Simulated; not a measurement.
# BaZrB2O6, a composed functional: a self-consistent calculation at fixed positions

Program: an electronic-structure code (development build), plane waves with its own PAW datasets. The cell is a known structure type with other elements put in, at an estimated volume. It was generated, and needn't be a real material.

## Input

Lengths are in Å, energies in eV and positions fractional. Keys for the starting density, mixing and convergence are left out.

```yaml
crystal:
  lattice:
    - [2.518457, 4.362096, 0.0]
    - [-2.518457, 4.362096, 0.0]
    - [-2.518457, 1.454029, 5.479326]
  atoms:
    - { symbol: Ba, position: [0.0, 0.0, 0.0] }
    - { symbol: Zr, position: [0.5, 0.0, 0.5] }
    - { symbol: B, position: [0.7658, 0.4684, 0.2974] }
    - { symbol: B, position: [0.2342, 0.5316, 0.7026] }
    - { symbol: O, position: [0.0767, 0.2869, 0.2905] }
    - { symbol: O, position: [0.6364, 0.7862, 0.2905] }
    - { symbol: O, position: [0.5774, 0.3459, 0.2905] }
    - { symbol: O, position: [0.9233, 0.7131, 0.7095] }
    - { symbol: O, position: [0.3636, 0.2138, 0.7095] }
    - { symbol: O, position: [0.4226, 0.6541, 0.7095] }
kpoints:
  mp_grid: { grid: [3, 3, 2], shift: [0, 0, 0] }
magnetization:
  spin_polarized: false
scf:
  occupations: { method: fermi_dirac }
hamiltonian:
  pseudopotentials: { kind: paw }
  xc:
    exchange: pbe
    correlation: pbe
    exx: { coeff: 0.101, omega: 0.315 }
basis:
  ecutwfc: 420
```

## Result

The hybrid ran on the mesh above. Its free energy and density were then corrected to a 4×5×4 mesh, by adding the change that a PBE run showed between the two meshes.

- Free energy: -13865.0436 eV per cell, -1386.5044 eV per atom (its zero depends on the PAW datasets)
- Valence electrons: 64
- k-points at the start of the run: 10
- Spin: not polarised

Electrons near each atom are the smooth valence density's integral over a sphere (radii in Å: Ba 1.40, Zr 1.40, B 1.15, O 0.95). The spheres may overlap, only waves up to 11 Å⁻¹ are summed, and the values aren't ionic charges.

| Atom | Electrons |
|---|---|
| Ba 1 | 7.32 |
| Zr 2 | 11.52 |
| B 3 | 5.37 |
| B 4 | 5.37 |
| O 5 | 5.99 |
| O 6 | 5.99 |
| O 7 | 5.99 |
| O 8 | 5.99 |
| O 9 | 5.99 |
| O 10 | 5.99 |

Long-wave Fourier components of the smooth valence density, as the integral over the cell of the density times exp(-iG·r), in electrons:

| h k l | d, Å | Re | Im |
|---|---|---|---|
| 0 0 1 | 5.479 | -12.1 | 0.00 |
| 0 1 1 | 4.216 | -9.06 | 0.00 |
| 1 1 0 | 4.216 | -9.06 | 0.00 |
| 1 0 0 | 4.216 | -9.06 | 0.00 |
| 0 1 0 | 3.853 | 3.40 | 0.00 |
| 1 1 1 | 3.853 | 3.40 | 0.00 |
| 1 0 -1 | 3.853 | 3.40 | 0.00 |
| 0 1 2 | 2.991 | 19.7 | 0.00 |
| 1 1 -1 | 2.991 | 19.7 | 0.00 |
| 1 0 1 | 2.991 | 19.7 | 0.00 |
| 0 0 2 | 2.740 | -16.0 | 0.00 |
| 0 1 -1 | 2.625 | 6.27 | 0.00 |
| 1 0 -2 | 2.625 | 6.27 | 0.00 |
| 1 1 2 | 2.625 | 6.27 | 0.00 |

This state isn't known to be the ground state.
